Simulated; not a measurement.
# Ta4Rh4Al4, r2SCAN with spin-orbit coupling: a self-consistent calculation at fixed positions

Program: an electronic-structure code (development build), plane waves with its own PAW datasets. The cell is a known structure type with other elements put in, at an estimated volume. It was generated, and needn't be a real material.

## Input

Lengths are in Å, energies in eV and positions fractional. Keys for the starting density, mixing and convergence are left out.

```yaml
crystal:
  lattice:
    - [6.496336, 0.0, 0.0]
    - [0.0, 3.964485, 0.0]
    - [0.0, 0.0, 7.584023]
  atoms:
    - { symbol: Ta, position: [0.03427, 0.25, 0.67825] }
    - { symbol: Ta, position: [0.46573, 0.75, 0.17825] }
    - { symbol: Ta, position: [0.53427, 0.25, 0.82175] }
    - { symbol: Ta, position: [0.96573, 0.75, 0.32175] }
    - { symbol: Rh, position: [0.2647, 0.25, 0.37582] }
    - { symbol: Rh, position: [0.2353, 0.75, 0.87582] }
    - { symbol: Rh, position: [0.7647, 0.25, 0.12418] }
    - { symbol: Rh, position: [0.7353, 0.75, 0.62418] }
    - { symbol: Al, position: [0.13678, 0.25, 0.05922] }
    - { symbol: Al, position: [0.36322, 0.75, 0.55922] }
    - { symbol: Al, position: [0.63678, 0.25, 0.44078] }
    - { symbol: Al, position: [0.86322, 0.75, 0.94078] }
kpoints:
  mp_grid: { grid: [3, 5, 3], shift: [0.5, 0.5, 0.0] }
magnetization:
  noncollinear: true
  spin_orbit: true
scf:
  occupations: { method: fermi_dirac }
hamiltonian:
  pseudopotentials: { kind: paw_fr }
  xc: r2scan
basis:
  ecutwfc: 500
```

## Result

- Free energy: -67482.0284 eV per cell, -5623.5024 eV per atom (its zero depends on the PAW datasets)
- Energy extrapolated to zero smearing: -67481.8791 eV per cell
- Valence electrons: 132
- k-points at the start of the run: 12
- Spin: spinor wavefunctions, with every site's spin moment under 0.01 μB

Electrons near each atom are the smooth valence density's integral over a sphere (radii in Å: Ta 1.40, Rh 1.40, Al 1.40). The spheres may overlap, only waves up to 11 Å⁻¹ are summed, and the values aren't ionic charges.

| Atom | Electrons |
|---|---|
| Ta 1 | 10.97 |
| Ta 2 | 10.97 |
| Ta 3 | 10.97 |
| Ta 4 | 10.97 |
| Rh 5 | 16.65 |
| Rh 6 | 16.65 |
| Rh 7 | 16.65 |
| Rh 8 | 16.65 |
| Al 9 | 2.55 |
| Al 10 | 2.55 |
| Al 11 | 2.55 |
| Al 12 | 2.55 |

Long-wave Fourier components of the smooth valence density, as its integral over the cell times exp(-iG·r), in electrons:

| h k l | d, Å | Re | Im |
|---|---|---|---|
| 1 0 1 | 4.934 | -8.90 | 0.00 |
| 1 0 -1 | 4.934 | -8.90 | 0.00 |
| 0 0 2 | 3.792 | -16.6 | 0.00 |
| 0 1 1 | 3.513 | -7.72 | 0.00 |
| 0 1 -1 | 3.513 | 7.72 | 0.00 |
| 1 0 2 | 3.275 | 39.6 | 0.00 |
| 1 0 -2 | 3.275 | -39.6 | 0.00 |
| 2 0 0 | 3.248 | -19.6 | 0.00 |
| 1 1 1 | 3.090 | 32.0 | 0.00 |
| 1 1 -1 | 3.090 | 32.0 | 0.00 |
| 1 -1 1 | 3.090 | -32.0 | 0.00 |
| 1 -1 -1 | 3.090 | -32.0 | 0.00 |
| 2 0 1 | 2.986 | 14.6 | 0.00 |
| 2 0 -1 | 2.986 | -14.6 | 0.00 |

This state isn't known to be the ground state.
